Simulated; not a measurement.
# ScMn4Al8, a composed functional: a self-consistent calculation at fixed positions

Program: an electronic-structure code (development build), plane waves with its own PAW datasets. The cell matches entry 1533996 of the Crystallography Open Database, at 0.979 times its volume per atom.

## Input

Lengths are in Å, energies in eV and positions fractional. Keys for the starting density, mixing and convergence are left out.

```yaml
crystal:
  lattice:
    - [-4.35526117, 4.35526117, 2.51330747]
    - [4.35526117, -4.35526117, 2.51330747]
    - [4.35526117, 4.35526117, -2.51330747]
  atoms:
    - { symbol: Sc, position: [0.0, 0.0, 0.0] }
    - { symbol: Mn, position: [0.5, 0.5, 0.5] }
    - { symbol: Mn, position: [0.5, 0.0, 0.0] }
    - { symbol: Mn, position: [0.0, 0.0, 0.5] }
    - { symbol: Mn, position: [0.0, 0.5, 0.0] }
    - { symbol: Al, position: [0.5, 0.281, 0.781] }
    - { symbol: Al, position: [0.281, 0.5, 0.781] }
    - { symbol: Al, position: [0.5, 0.719, 0.219] }
    - { symbol: Al, position: [0.719, 0.5, 0.219] }
    - { symbol: Al, position: [0.0, 0.3378, 0.3378] }
    - { symbol: Al, position: [0.3378, 0.0, 0.3378] }
    - { symbol: Al, position: [0.0, 0.6622, 0.6622] }
    - { symbol: Al, position: [0.6622, 0.0, 0.6622] }
kpoints:
  mp_grid: { grid: [4, 4, 3], shift: [0.0, 0.0, 0.5] }
magnetization:
  spin_polarized: false
scf:
  occupations: { method: gaussian, width: 0.0204 }
  lower_state_search: "off"
hamiltonian:
  pseudopotentials: { kind: paw }
  xc: { exchange: { rpbe: 0.58, pbe: 0.42 }, correlation: vwn5 }
basis:
  ecutwfc: 420
```

## Result

- Free energy: -22295.8521 eV per cell, -1715.0655 eV per atom (its zero depends on the PAW datasets)
- Energy extrapolated to zero smearing: -22295.8517 eV per cell
- Valence electrons: 95
- k-points at the start of the run: 17
- Spin: not polarised

Electrons near each atom are the smooth valence density's integral over a sphere (radii in Å: Sc 1.40, Mn 1.40, Al 1.40). The spheres may overlap, only waves up to 11 Å⁻¹ are summed, and the values aren't ionic charges.

| Atom | Electrons |
|---|---|
| Sc 1 | 9.50 |
| Mn 2 | 14.91 |
| Mn 3 | 14.92 |
| Mn 4 | 14.91 |
| Mn 5 | 14.92 |
| Al 6 | 2.47 |
| Al 7 | 2.47 |
| Al 8 | 2.47 |
| Al 9 | 2.47 |
| Al 10 | 2.30 |
| Al 11 | 2.30 |
| Al 12 | 2.30 |
| Al 13 | 2.30 |

Long-wave Fourier components of the smooth valence density, as its integral over the cell times exp(-iG·r), in electrons:

| h k l | d, Å | Re | Im |
|---|---|---|---|
| 0 0 1 | 6.159 | 6.67 | 0.00 |
| 1 -1 0 | 6.159 | 6.67 | 0.00 |
| 1 -1 1 | 4.355 | -40.3 | 0.00 |
| 1 -1 -1 | 4.355 | -40.3 | 0.00 |
| 0 1 0 | 4.354 | 6.13 | 0.00 |
| 0 1 -1 | 4.354 | 6.13 | 0.00 |
| 1 0 0 | 4.354 | 6.13 | 0.00 |
| 1 0 -1 | 4.354 | 6.13 | 0.00 |
| 0 0 2 | 3.080 | 45.6 | 0.00 |
| 2 -2 0 | 3.080 | 45.6 | 0.00 |
| 0 1 1 | 3.079 | 6.18 | 0.00 |
| 0 1 -2 | 3.079 | 6.18 | 0.00 |
| 1 0 1 | 3.079 | 6.18 | 0.00 |
| 1 0 -2 | 3.079 | 6.18 | 0.00 |

This state isn't known to be the ground state.
